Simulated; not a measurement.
# Na3Mg2Sn2, HSE06: a self-consistent calculation at fixed positions

Program: an electronic-structure code (development build), plane waves with its own PAW datasets. The cell is a crystal's, with a point defect. It was generated, and needn't be a real material.

## Input

Lengths are in Å, energies in eV and positions fractional. Keys for the starting density, mixing and convergence are left out.

```yaml
crystal:
  lattice:
    - [5.034101, -0.011485, -0.003923]
    - [-2.526997, 4.394087, 0.002584]
    - [-0.007844, 0.001437, 10.08317]
  atoms:
    - { symbol: Na, position: [0.308333, 0.640317, 0.559594] }
    - { symbol: Na, position: [0.702052, 0.355071, 0.074994] }
    - { symbol: Na, position: [0.364753, 0.696348, 0.919964] }
    - { symbol: Mg, position: [0.021673, 0.005146, 0.217119] }
    - { symbol: Mg, position: [0.94799, 0.977252, 0.736279] }
    - { symbol: Sn, position: [0.316407, 0.667129, 0.232572] }
    - { symbol: Sn, position: [0.643914, 0.330561, 0.749377] }
kpoints:
  mp_grid: { grid: [3, 3, 1], shift: [0, 0, 0] }
magnetization:
  spin_polarized: false
scf:
  occupations: { method: fermi_dirac, width: 0.0913 }
hamiltonian:
  pseudopotentials: { kind: paw }
  xc: hse06
basis:
  ecutwfc: 420
```

## Result

The hybrid ran on the mesh above. Its free energy and density were then corrected to a 4×4×2 mesh, by adding the change that a PBE run showed between the two meshes.

- Free energy: -20365.0863 eV per cell, -2909.2980 eV per atom (its zero depends on the PAW datasets)
- Valence electrons: 75
- k-points at the start of the run: 5
- Spin: not polarised

Electrons near each atom are the smooth valence density's integral over a sphere (radii in Å: Na 1.40, Mg 1.40, Sn 1.40). The spheres may overlap, only waves up to 11 Å⁻¹ are summed, and the values aren't ionic charges.

| Atom | Electrons |
|---|---|
| Na 1 | 8.20 |
| Na 2 | 8.30 |
| Na 3 | 8.28 |
| Mg 4 | 8.83 |
| Mg 5 | 8.84 |
| Sn 6 | 12.25 |
| Sn 7 | 12.25 |

Long-wave Fourier components of the smooth valence density, as its integral over the cell times exp(-iG·r), in electrons:

| h k l | d, Å | Re | Im |
|---|---|---|---|
| 0 0 1 | 10.083 | 9.76 | 3.62 |
| 0 0 2 | 5.042 | -24.2 | -12.4 |
| 0 1 0 | 4.388 | -6.27 | 7.74 |
| 1 -1 0 | 4.375 | -6.12 | 6.29 |
| 1 0 0 | 4.358 | -5.11 | -5.29 |
| 0 1 1 | 4.024 | 6.83 | -4.15 |
| 0 1 -1 | 4.023 | -9.55 | -2.82 |
| 1 -1 -1 | 4.016 | -10.2 | -5.97 |
| 1 -1 1 | 4.012 | 3.77 | -4.09 |
| 1 0 -1 | 4.002 | 9.20 | 11.0 |
| 1 0 1 | 3.999 | -15.5 | 1.56 |
| 0 0 3 | 3.361 | -6.71 | 4.58 |
| 0 1 2 | 3.311 | -16.8 | 4.84 |
| 0 1 -2 | 3.310 | -7.74 | 2.33 |

This state isn't known to be the ground state.
